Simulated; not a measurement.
# La6Ga8Mo2, a composed functional: a self-consistent calculation at fixed positions

Program: an electronic-structure code (development build), plane waves with its own PAW datasets. The cell is a known structure type with other elements put in, at an estimated volume. It was generated, and needn't be a real material.

## Input

Lengths are in Å, energies in eV and positions fractional. Keys for the starting density, mixing and convergence are left out.

```yaml
crystal:
  lattice:
    - [-4.083664, 4.083664, 5.66197]
    - [4.083664, -4.083664, 5.66197]
    - [4.083664, 4.083664, -5.66197]
  atoms:
    - { symbol: La, position: [0.25, 0.25, 0.0] }
    - { symbol: La, position: [0.75, 0.75, 0.0] }
    - { symbol: La, position: [0.66103, 0.83897, 0.5] }
    - { symbol: La, position: [0.83897, 0.33897, 0.17794] }
    - { symbol: La, position: [0.33897, 0.16103, 0.5] }
    - { symbol: La, position: [0.16103, 0.66103, 0.82206] }
    - { symbol: Ga, position: [0.34241, 0.55607, 0.5] }
    - { symbol: Ga, position: [0.55607, 0.05607, 0.21366] }
    - { symbol: Ga, position: [0.05607, 0.84241, 0.5] }
    - { symbol: Ga, position: [0.84241, 0.34241, 0.78634] }
    - { symbol: Ga, position: [0.15759, 0.65759, 0.21366] }
    - { symbol: Ga, position: [0.94393, 0.15759, 0.5] }
    - { symbol: Ga, position: [0.44393, 0.94393, 0.78634] }
    - { symbol: Ga, position: [0.65759, 0.44393, 0.5] }
    - { symbol: Mo, position: [0.0, 0.0, 0.0] }
    - { symbol: Mo, position: [0.5, 0.5, 0.0] }
kpoints:
  mp_grid: { grid: [3, 3, 3], shift: [0.5, 0.5, 0.5] }
magnetization:
  spin_polarized: false
scf:
  occupations: { method: cold, width: 0.0162 }
  lower_state_search: "off"
hamiltonian:
  pseudopotentials: { kind: paw }
  xc: { exchange: { pbe: 0.4, rpw86: 0.6 }, correlation: lda }
basis:
  ecutwfc: 420
```

## Result

- Free energy: -78836.0433 eV per cell, -4927.2527 eV per atom (its zero depends on the PAW datasets)
- Energy extrapolated to zero smearing: -78836.0434 eV per cell
- Valence electrons: 198
- k-points at the start of the run: 6
- Spin: not polarised

Electrons near each atom are the smooth valence density's integral over a sphere (radii in Å: La 1.40, Ga 1.40, Mo 1.40). The spheres may overlap, only waves up to 11 Å⁻¹ are summed, and the values aren't ionic charges.

| Atom | Electrons |
|---|---|
| La 1 | 8.51 |
| La 2 | 8.51 |
| La 3 | 8.32 |
| La 4 | 8.32 |
| La 5 | 8.32 |
| La 6 | 8.32 |
| Ga 7 | 12.15 |
| Ga 8 | 12.15 |
| Ga 9 | 12.15 |
| Ga 10 | 12.15 |
| Ga 11 | 12.15 |
| Ga 12 | 12.15 |
| Ga 13 | 12.15 |
| Ga 14 | 12.15 |
| Mo 15 | 12.73 |
| Mo 16 | 12.73 |

Long-wave Fourier components of the smooth valence density, as its integral over the cell times exp(-iG·r), in electrons:

| h k l | d, Å | Re | Im |
|---|---|---|---|
| 0 0 1 | 5.775 | -5.03 | 0.00 |
| 1 -1 0 | 5.775 | -5.03 | 0.00 |
| 1 1 -1 | 5.662 | -34.9 | 0.00 |
| 1 -1 1 | 4.084 | 2.61 | 0.00 |
| 1 -1 -1 | 4.084 | 2.61 | 0.00 |
| 0 2 -1 | 4.043 | 27.2 | 0.00 |
| 1 1 0 | 4.043 | 27.2 | 0.00 |
| 1 1 -2 | 4.043 | 27.2 | 0.00 |
| 2 0 -1 | 4.043 | 27.2 | 0.00 |
| 0 1 1 | 3.476 | 3.56 | 0.00 |
| 0 1 -2 | 3.476 | -3.56 | 0.00 |
| 1 0 1 | 3.476 | -3.56 | 0.00 |
| 1 0 -2 | 3.476 | 3.56 | 0.00 |
| 1 -2 0 | 3.476 | -3.56 | 0.00 |

This state isn't known to be the ground state.
